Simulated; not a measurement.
# NiZn, PBEsol with spin-orbit coupling: a self-consistent calculation at fixed positions

Program: an electronic-structure code (development build), plane waves with its own PAW datasets. The cell matches entry 1523806 of the Crystallography Open Database, at 1.005 times its volume per atom.

## Input

Lengths are in Å, energies in eV and positions fractional. Keys for the starting density, mixing and convergence are left out.

```yaml
crystal:
  lattice:
    - [2.9134421, 0.0, 0.0]
    - [0.0, 2.9134421, 0.0]
    - [0.0, 0.0, 2.9134421]
  atoms:
    - { symbol: Ni, position: [0.0, 0.0, 0.0], spin: 2, spin_axis: [0.0, 0.0, 1.0] }
    - { symbol: Zn, position: [0.5, 0.5, 0.5] }
kpoints:
  mp_grid: { grid: [6, 6, 6], shift: [0.0, 0.0, 0.0] }
magnetization:
  noncollinear: true
  spin_orbit: true
scf:
  occupations: { method: fermi_dirac }
hamiltonian:
  pseudopotentials: { kind: paw_fr }
  xc: pbesol
basis:
  ecutwfc: 420
```

## Result

- Free energy: -9086.7205 eV per cell, -4543.3603 eV per atom (its zero depends on the PAW datasets)
- Energy extrapolated to zero smearing: -9086.6978 eV per cell
- Valence electrons: 30
- k-points at the start of the run: 40
- Spin: spinor wavefunctions, with every site's spin moment under 0.01 μB

Electrons near each atom are the smooth valence density's integral over a sphere (radii in Å: Ni 1.38, Zn 1.40). The spheres may overlap, only waves up to 11 Å⁻¹ are summed, and the values aren't ionic charges.

| Atom | Electrons |
|---|---|
| Ni 1 | 17.89 |
| Zn 2 | 11.78 |

Long-wave Fourier components of the smooth valence density, as its integral over the cell times exp(-iG·r), in electrons:

| h k l | d, Å | Re | Im |
|---|---|---|---|
| 0 0 1 | 2.913 | 5.13 | 0.00 |
| 0 1 0 | 2.913 | 5.13 | 0.00 |
| 1 0 0 | 2.913 | 5.13 | 0.00 |
| 0 1 1 | 2.060 | 17.2 | 0.00 |
| 0 1 -1 | 2.060 | 17.2 | 0.00 |
| 1 0 1 | 2.060 | 17.2 | 0.00 |
| 1 0 -1 | 2.060 | 17.2 | 0.00 |
| 1 1 0 | 2.060 | 17.2 | 0.00 |
| 1 -1 0 | 2.060 | 17.2 | 0.00 |
| 1 1 1 | 1.682 | 3.49 | 0.00 |
| 1 1 -1 | 1.682 | 3.49 | 0.00 |
| 1 -1 1 | 1.682 | 3.49 | 0.00 |
| 1 -1 -1 | 1.682 | 3.49 | 0.00 |
| 0 0 2 | 1.457 | 12.2 | 0.00 |

This state isn't known to be the ground state.
